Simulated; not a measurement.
# Ge8Zr, r2SCAN: a self-consistent calculation at fixed positions

Program: an electronic-structure code (development build), plane waves with its own PAW datasets. The system is an isolated atom, molecule or cluster in a periodic box.

## Input

Lengths are in Å, energies in eV and positions fractional. Keys for the starting density, mixing and convergence are left out.

```yaml
crystal:
  lattice:
    - [14.373065, 0.0, 0.0]
    - [0.0, 14.94605, 0.0]
    - [0.0, 0.0, 14.31978]
  atoms:
    - { symbol: Ge, position: [0.523181305, 0.676932349, 0.566162402], spin: 0.2222 }
    - { symbol: Ge, position: [0.679027256, 0.564136996, 0.545785367], spin: 0.2222 }
    - { symbol: Ge, position: [0.656209589, 0.387357072, 0.479952427], spin: 0.2222 }
    - { symbol: Ge, position: [0.342470798, 0.616280739, 0.519434704], spin: 0.2222 }
    - { symbol: Ge, position: [0.320972744, 0.436138992, 0.453381598], spin: 0.2222 }
    - { symbol: Ge, position: [0.522982899, 0.557820623, 0.329809253], spin: 0.2222 }
    - { symbol: Ge, position: [0.477520423, 0.323067651, 0.433388849], spin: 0.2222 }
    - { symbol: Ge, position: [0.478722261, 0.445396505, 0.670190747], spin: 0.2222 }
    - { symbol: Zr, position: [0.500015386, 0.50102663, 0.500104818], spin: 0.2222 }
kpoints:
  mp_grid: { grid: [1, 1, 1], shift: [0.0, 0.0, 0.0] }
magnetization:
  spin_polarized: true
scf:
  occupations: { method: cold, width: 0.0501 }
hamiltonian:
  pseudopotentials: { kind: paw }
  xc: r2scan
basis:
  ecutwfc: 500
```

## Result

- Free energy: -38606.6292 eV per cell, -4289.6255 eV per atom (its zero depends on the PAW datasets)
- Energy extrapolated to zero smearing: -38606.6292 eV per cell
- Valence electrons: 124
- k-points at the start of the run: 1
- Spin: collinear, with every site's spin moment under 0.01 μB

Electrons near each atom are the smooth valence density's integral over a sphere (radii in Å: Ge 1.40, Zr 1.40). The spheres may overlap, only waves up to 11 Å⁻¹ are summed, and the values aren't ionic charges.

| Atom | Electrons |
|---|---|
| Ge 1 | 12.55 |
| Ge 2 | 12.55 |
| Ge 3 | 12.55 |
| Ge 4 | 12.52 |
| Ge 5 | 12.53 |
| Ge 6 | 12.49 |
| Ge 7 | 12.54 |
| Ge 8 | 12.50 |
| Zr 9 | 10.18 |

Long-wave Fourier components of the smooth valence density, as its integral over the cell times exp(-iG·r), in electrons:

| h k l | d, Å | Re | Im |
|---|---|---|---|
| 0 1 0 | 14.946 | -95.3 | 0.59 |
| 1 0 0 | 14.373 | -92.7 | 0.15 |
| 0 0 1 | 14.320 | -103 | -0.15 |
| 1 1 0 | 10.360 | 70.2 | -0.65 |
| 1 -1 0 | 10.360 | 69.2 | 0.12 |
| 0 1 1 | 10.340 | 71.1 | -0.41 |
| 0 1 -1 | 10.340 | 84.8 | -0.52 |
| 1 0 1 | 10.144 | 71.5 | -0.01 |
| 1 0 -1 | 10.144 | 76.5 | -0.16 |
| 1 1 1 | 8.394 | -49.8 | 0.57 |
| 1 1 -1 | 8.394 | -61.7 | 0.39 |
| 1 -1 1 | 8.394 | -54.3 | -0.12 |
| 1 -1 -1 | 8.394 | -50.0 | -0.01 |
| 0 2 0 | 7.473 | 35.9 | -0.63 |

This state isn't known to be the ground state.
